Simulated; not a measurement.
# O2NaTl, LDA: a self-consistent calculation at fixed positions

Program: an electronic-structure code (development build), plane waves with its own PAW datasets. The cell matches entry 1538285 of the Crystallography Open Database, at 0.987 times its volume per atom.

## Input

Lengths are in Å, energies in eV and positions fractional. Keys for the starting density, mixing and convergence are left out.

```yaml
crystal:
  lattice:
    - [1.667915, 2.888908, 0.0]
    - [-1.667915, 2.888908, 0.0]
    - [0.0, -1.925939, 5.476735]
  atoms:
    - { symbol: O, position: [0.25, 0.25, 0.75] }
    - { symbol: O, position: [0.75, 0.75, 0.25] }
    - { symbol: Na, position: [0.5, 0.5, 0.5] }
    - { symbol: Tl, position: [0.0, 0.0, 0.0] }
kpoints:
  mp_grid: { grid: [6, 6, 4], shift: [0.0, 0.0, 0.5] }
magnetization:
  spin_polarized: false
scf:
  occupations: { method: fermi_dirac, width: 0.0686 }
  lower_state_search: "off"
hamiltonian:
  pseudopotentials: { kind: paw }
  xc: lda
basis:
  ecutwfc: 420
```

## Result

- Free energy: -13723.0016 eV per cell, -3430.7504 eV per atom (its zero depends on the PAW datasets)
- Energy extrapolated to zero smearing: -13723.0015 eV per cell
- Valence electrons: 34
- k-points at the start of the run: 42
- Spin: not polarised

Electrons near each atom are the smooth valence density's integral over a sphere (radii in Å: O 0.95, Na 1.40, Tl 1.40). The spheres may overlap, only waves up to 11 Å⁻¹ are summed, and the values aren't ionic charges.

| Atom | Electrons |
|---|---|
| O 1 | 5.52 |
| O 2 | 5.52 |
| Na 3 | 8.53 |
| Tl 4 | 11.26 |

Long-wave Fourier components of the smooth valence density, as its integral over the cell times exp(-iG·r), in electrons:

| h k l | d, Å | Re | Im |
|---|---|---|---|
| 0 0 1 | 5.477 | 2.36 | 0.00 |
| 0 0 2 | 2.738 | 4.29 | 0.00 |
| 0 1 -1 | 2.725 | 4.25 | 0.00 |
| 1 1 0 | 2.725 | 4.25 | 0.00 |
| 1 0 -1 | 2.725 | 4.25 | 0.00 |
| 1 1 -2 | 2.363 | 18.4 | 0.00 |
| 0 1 1 | 2.363 | 18.4 | 0.00 |
| 1 0 1 | 2.363 | 18.4 | 0.00 |
| 1 1 1 | 2.170 | -1.15 | 0.00 |
| 0 1 -2 | 2.170 | -1.15 | 0.00 |
| 1 0 -2 | 2.170 | -1.15 | 0.00 |
| 0 0 3 | 1.826 | -1.69 | 0.00 |
| 0 1 2 | 1.822 | -1.68 | 0.00 |
| 1 0 2 | 1.822 | -1.68 | 0.00 |

This state isn't known to be the ground state.
